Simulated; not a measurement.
# Al4Lu2Ge4, LDA with spin-orbit coupling: a self-consistent calculation at fixed positions

Program: an electronic-structure code (development build), plane waves with its own PAW datasets. The cell is a crystal's, with a point defect. It was generated, and needn't be a real material.

## Input

Lengths are in Å, energies in eV and positions fractional. Keys for the starting density, mixing and convergence are left out.

```yaml
crystal:
  lattice:
    - [6.242659, 3.601341, -0.003729]
    - [-2.068715, 3.58026, -0.022621]
    - [0.015021, -0.032863, 6.589156]
  atoms:
    - { symbol: Al, position: [0.166663, 0.521883, 0.64143] }
    - { symbol: Al, position: [0.663926, 0.002809, 0.633145] }
    - { symbol: Al, position: [0.331441, 0.000566, 0.352901] }
    - { symbol: Al, position: [0.825308, 0.501156, 0.358109] }
    - { symbol: Lu, position: [0.010324, 0.994126, 0.991873] }
    - { symbol: Ge, position: [0.493204, 0.51329, 0.002253] }
    - { symbol: Ge, position: [0.168941, 0.50634, 0.256268] }
    - { symbol: Ge, position: [0.66518, 0.973976, 0.250772] }
    - { symbol: Ge, position: [0.331529, 0.989816, 0.746929] }
    - { symbol: Lu, position: [0.843276, 0.490393, 0.751493] }
kpoints:
  mp_grid: { grid: [3, 4, 3], shift: [0.5, 0.5, 0.0] }
magnetization:
  noncollinear: true
  spin_orbit: true
scf:
  occupations: { method: fermi_dirac }
hamiltonian:
  pseudopotentials: { kind: paw_fr }
  xc: lda
basis:
  ecutwfc: 420
```

## Result

- Free energy: -47930.6949 eV per cell, -4793.0695 eV per atom (its zero depends on the PAW datasets)
- Energy extrapolated to zero smearing: -47930.5956 eV per cell
- Valence electrons: 118
- k-points at the start of the run: 18
- Spin: spinor wavefunctions, with every site's spin moment under 0.01 μB

Electrons near each atom are the smooth valence density's integral over a sphere (radii in Å: Al 1.40, Lu 1.40, Ge 1.40). The spheres may overlap, only waves up to 11 Å⁻¹ are summed, and the values aren't ionic charges.

| Atom | Electrons |
|---|---|
| Al 1 | 2.40 |
| Al 2 | 2.35 |
| Al 3 | 2.24 |
| Al 4 | 2.31 |
| Lu 5 | 23.02 |
| Ge 6 | 12.67 |
| Ge 7 | 13.21 |
| Ge 8 | 13.18 |
| Ge 9 | 13.18 |
| Lu 10 | 23.46 |

Long-wave Fourier components of the smooth valence density, as its integral over the cell times exp(-iG·r), in electrons:

| h k l | d, Å | Re | Im |
|---|---|---|---|
| 1 0 0 | 7.207 | 16.2 | 5.83 |
| 0 0 1 | 6.589 | 29.3 | 11.0 |
| 1 0 -1 | 4.865 | 16.6 | -8.86 |
| 1 0 1 | 4.860 | 1.91 | 6.19 |
| 0 1 0 | 4.135 | -0.12 | 3.65 |
| 2 0 0 | 3.603 | 3.69 | 6.46 |
| 1 -1 0 | 3.587 | 0.66 | -5.69 |
| 1 1 0 | 3.585 | 1.95 | -9.14 |
| 0 1 -1 | 3.520 | 5.71 | 8.41 |
| 0 1 1 | 3.485 | 10.6 | -5.52 |
| 0 0 2 | 3.294 | -21.3 | 2.32 |
| 2 0 -1 | 3.163 | 68.8 | 0.03 |
| 1 -1 1 | 3.163 | 67.4 | -7.53 |
| 1 1 -1 | 3.163 | -10.7 | 0.23 |

This state isn't known to be the ground state.
